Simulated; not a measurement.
# LaAs, a composed functional: a self-consistent calculation at fixed positions

Program: an electronic-structure code (development build), plane waves with its own PAW datasets. The cell is a known structure type with other elements put in, at an estimated volume. It was generated, and needn't be a real material.

## Input

Lengths are in Å, energies in eV and positions fractional. Keys for the starting density, mixing and convergence are left out.

```yaml
crystal:
  lattice:
    - [0.0, 3.076831, 3.076831]
    - [3.076831, 0.0, 3.076831]
    - [3.076831, 3.076831, 0.0]
  atoms:
    - { symbol: La, position: [0.0, 0.0, 0.0] }
    - { symbol: As, position: [0.5, 0.5, 0.5] }
kpoints:
  mp_grid: { grid: [5, 5, 5], shift: [0.0, 0.0, 0.0] }
magnetization:
  spin_polarized: false
scf:
  occupations: { method: gaussian, width: 0.2441 }
  lower_state_search: "off"
hamiltonian:
  pseudopotentials: { kind: paw }
  xc: { exchange: r2scan, correlation: pbe }
basis:
  ecutwfc: 500
```

## Result

- Free energy: -11131.8725 eV per cell, -5565.9362 eV per atom (its zero depends on the PAW datasets)
- Energy extrapolated to zero smearing: -11131.8690 eV per cell
- Valence electrons: 26
- k-points at the start of the run: 10
- Spin: not polarised

Electrons near each atom are the smooth valence density's integral over a sphere (radii in Å: La 1.40, As 1.40). The spheres may overlap, only waves up to 11 Å⁻¹ are summed, and the values aren't ionic charges.

| Atom | Electrons |
|---|---|
| La 1 | 8.14 |
| As 2 | 14.28 |

Long-wave Fourier components of the smooth valence density, as its integral over the cell times exp(-iG·r), in electrons:

| h k l | d, Å | Re | Im |
|---|---|---|---|
| 0 0 1 | 3.553 | -6.18 | 0.00 |
| 0 1 0 | 3.553 | -6.18 | 0.00 |
| 1 0 0 | 3.553 | -6.18 | 0.00 |
| 1 1 1 | 3.553 | -6.18 | 0.00 |
| 0 1 1 | 3.077 | 14.5 | 0.00 |
| 1 0 1 | 3.077 | 14.5 | 0.00 |
| 1 1 0 | 3.077 | 14.5 | 0.00 |
| 0 1 -1 | 2.176 | 9.59 | 0.00 |
| 1 0 -1 | 2.176 | 9.59 | 0.00 |
| 1 1 2 | 2.176 | 9.59 | 0.00 |
| 1 2 1 | 2.176 | 9.59 | 0.00 |
| 1 -1 0 | 2.176 | 9.59 | 0.00 |
| 2 1 1 | 2.176 | 9.59 | 0.00 |
| 1 1 -1 | 1.855 | -5.45 | 0.00 |

This state isn't known to be the ground state.
